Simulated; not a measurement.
# In8O16Cd4F, a composed functional: a self-consistent calculation at fixed positions

Program: an electronic-structure code (development build), plane waves with its own PAW datasets. The cell is a crystal's, with a point defect. It was generated, and needn't be a real material.

## Input

Lengths are in Å, energies in eV and positions fractional. Keys for the starting density, mixing and convergence are left out.

```yaml
crystal:
  lattice:
    - [-4.557977, 0.117621, 4.528061]
    - [4.427821, -0.051299, 4.397905]
    - [-0.16892, 9.536027, 0.066322]
  atoms:
    - { symbol: In, position: [0.981875, 0.273443, 0.636147] }
    - { symbol: In, position: [0.486921, 0.774563, 0.113261] }
    - { symbol: In, position: [0.270648, 0.500209, 0.864477] }
    - { symbol: In, position: [0.754961, 0.033203, 0.371383] }
    - { symbol: In, position: [0.27627, 0.99441, 0.364263] }
    - { symbol: In, position: [0.74377, 0.491434, 0.864814] }
    - { symbol: In, position: [0.020609, 0.733448, 0.636081] }
    - { symbol: In, position: [0.485686, 0.246065, 0.1347] }
    - { symbol: O, position: [0.986896, 0.724127, 0.866551] }
    - { symbol: O, position: [0.501267, 0.212469, 0.362663] }
    - { symbol: O, position: [0.224098, 0.00397, 0.59564] }
    - { symbol: O, position: [0.75163, 0.501638, 0.105216] }
    - { symbol: O, position: [0.240581, 0.521874, 0.651265] }
    - { symbol: O, position: [0.75286, 0.022732, 0.12761] }
    - { symbol: O, position: [0.030516, 0.238032, 0.363518] }
    - { symbol: O, position: [0.501259, 0.745648, 0.876926] }
    - { symbol: O, position: [0.311386, 0.995175, 0.123043] }
    - { symbol: O, position: [0.7579, 0.48387, 0.641074] }
    - { symbol: O, position: [0.997072, 0.762667, 0.380884] }
    - { symbol: O, position: [0.526405, 0.243664, 0.879039] }
    - { symbol: O, position: [0.971762, 0.279022, 0.869185] }
    - { symbol: O, position: [0.461835, 0.751585, 0.379526] }
    - { symbol: O, position: [0.245417, 0.517684, 0.099479] }
    - { symbol: O, position: [0.788367, 0.986994, 0.616312] }
    - { symbol: Cd, position: [0.979791, 0.017635, 0.012768] }
    - { symbol: Cd, position: [0.473618, 0.499048, 0.514728] }
    - { symbol: Cd, position: [0.024848, 0.473463, 0.260028] }
    - { symbol: Cd, position: [0.504228, 0.989686, 0.763844] }
    - { symbol: F, position: [0.709942, 0.327756, 0.31119] }
kpoints:
  mp_grid: { grid: [3, 3, 2], shift: [0.0, 0.5, 0.0] }
magnetization:
  spin_polarized: false
scf:
  occupations: { method: fermi_dirac, width: 0.1053 }
  lower_state_search: "off"
hamiltonian:
  pseudopotentials: { kind: paw }
  xc: { exchange: { rpw86: 0.53, pbe: 0.47 }, correlation: lda }
basis:
  ecutwfc: 420
```

## Result

- Free energy: -88824.8216 eV per cell, -3062.9249 eV per atom (its zero depends on the PAW datasets)
- Energy extrapolated to zero smearing: -88824.7600 eV per cell
- Valence electrons: 287
- k-points at the start of the run: 10
- Spin: not polarised

Electrons near each atom are the smooth valence density's integral over a sphere (radii in Å: In 1.40, O 0.95, Cd 1.40, F 0.96). The spheres may overlap, only waves up to 11 Å⁻¹ are summed, and the values aren't ionic charges.

| Atom | Electrons |
|---|---|
| In 1 | 11.71 |
| In 2 | 11.97 |
| In 3 | 11.60 |
| In 4 | 11.75 |
| In 5 | 11.96 |
| In 6 | 11.91 |
| In 7 | 11.75 |
| In 8 | 11.74 |
| O 9 | 5.70 |
| O 10 | 5.88 |
| O 11 | 5.66 |
| O 12 | 5.59 |
| O 13 | 5.88 |
| O 14 | 5.84 |
| O 15 | 5.84 |
| O 16 | 5.82 |
| O 17 | 5.93 |
| O 18 | 5.78 |
| O 19 | 5.63 |
| O 20 | 5.77 |
| O 21 | 5.76 |
| O 22 | 5.73 |
| O 23 | 5.69 |
| O 24 | 5.67 |
| Cd 25 | 19.19 |
| Cd 26 | 18.99 |
| Cd 27 | 19.43 |
| Cd 28 | 19.26 |
| F 29 | 6.89 |

Long-wave Fourier components of the smooth valence density, as its integral over the cell times exp(-iG·r), in electrons:

| h k l | d, Å | Re | Im |
|---|---|---|---|
| 0 0 1 | 9.530 | 0.39 | -3.42 |
| 1 0 0 | 6.422 | -3.86 | 2.21 |
| 0 1 0 | 6.240 | -3.58 | -11.3 |
| 1 0 1 | 5.416 | -2.14 | 3.01 |
| 0 1 -1 | 5.258 | 19.7 | 7.15 |
| 1 0 -1 | 5.240 | 0.67 | 6.98 |
| 0 1 1 | 5.184 | -5.23 | -5.14 |
| 0 0 2 | 4.765 | -10.3 | 4.83 |
| 1 -1 0 | 4.489 | -19.9 | 8.24 |
| 1 1 0 | 4.461 | 7.84 | 0.39 |
| 1 -1 1 | 4.119 | -1.06 | 9.28 |
| 1 1 1 | 4.062 | -6.36 | -3.59 |
| 1 1 -1 | 4.020 | -3.91 | -0.85 |
| 1 -1 -1 | 4.006 | 2.06 | -1.34 |

This state isn't known to be the ground state.
